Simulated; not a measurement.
# Ni5GeSe, r2SCAN: a self-consistent calculation at fixed positions

Program: an electronic-structure code (development build), plane waves with its own PAW datasets. The cell is a known structure type with other elements put in, then strained and with its atoms displaced. It was generated, and needn't be a real material.

## Input

Lengths are in Å, energies in eV and positions fractional. Keys for the starting density, mixing and convergence are left out.

```yaml
crystal:
  lattice:
    - [3.699627, -0.00401, 0.004096]
    - [-0.00401, 3.673358, 0.007817]
    - [0.007194, 0.013729, 6.576303]
  atoms:
    - { symbol: Ni, position: [0.514039, 0.977804, 0.724867] }
    - { symbol: Ni, position: [0.007651, 0.486119, 0.736947] }
    - { symbol: Ni, position: [0.482284, 0.009095, 0.276698] }
    - { symbol: Ni, position: [0.996452, 0.511027, 0.263861] }
    - { symbol: Ni, position: [0.997036, 0.973293, 0.989786] }
    - { symbol: Ge, position: [0.487719, 0.469153, 0.98745] }
    - { symbol: Se, position: [0.993848, 0.989127, 0.508901] }
kpoints:
  mp_grid: { grid: [5, 5, 3], shift: [0.0, 0.5, 0.5] }
magnetization:
  spin_polarized: false
scf:
  occupations: { method: fermi_dirac }
  lower_state_search: "off"
hamiltonian:
  pseudopotentials: { kind: paw }
  xc: r2scan
basis:
  ecutwfc: 500
```

## Result

- Free energy: -39008.1869 eV per cell, -5572.5981 eV per atom (its zero depends on the PAW datasets)
- Energy extrapolated to zero smearing: -39008.0898 eV per cell
- Valence electrons: 120
- k-points at the start of the run: 38
- Spin: not polarised

Electrons near each atom are the smooth valence density's integral over a sphere (radii in Å: Ni 1.38, Ge 1.40, Se 1.40). The spheres may overlap, only waves up to 11 Å⁻¹ are summed, and the values aren't ionic charges.

| Atom | Electrons |
|---|---|
| Ni 1 | 18.02 |
| Ni 2 | 18.05 |
| Ni 3 | 17.79 |
| Ni 4 | 17.81 |
| Ni 5 | 17.88 |
| Ge 6 | 13.26 |
| Se 7 | 15.64 |

Long-wave Fourier components of the smooth valence density, as its integral over the cell times exp(-iG·r), in electrons:

| h k l | d, Å | Re | Im |
|---|---|---|---|
| 0 0 1 | 6.576 | 6.73 | 2.93 |
| 1 0 0 | 3.700 | 16.4 | -0.81 |
| 0 1 0 | 3.673 | 16.1 | 2.20 |
| 0 0 2 | 3.288 | -19.5 | 2.55 |
| 1 0 1 | 3.227 | -6.78 | -0.17 |
| 1 0 -1 | 3.221 | -3.20 | -1.54 |
| 0 1 1 | 3.213 | -9.91 | 0.17 |
| 0 1 -1 | 3.201 | -8.75 | -1.17 |
| 1 -1 0 | 2.610 | -18.8 | -1.93 |
| 1 1 0 | 2.604 | -19.8 | 4.57 |
| 1 0 2 | 2.460 | 12.8 | -0.40 |
| 0 1 2 | 2.455 | 14.5 | -0.39 |
| 1 0 -2 | 2.455 | 11.3 | 1.41 |
| 0 1 -2 | 2.445 | 13.5 | 0.98 |

This state isn't known to be the ground state.
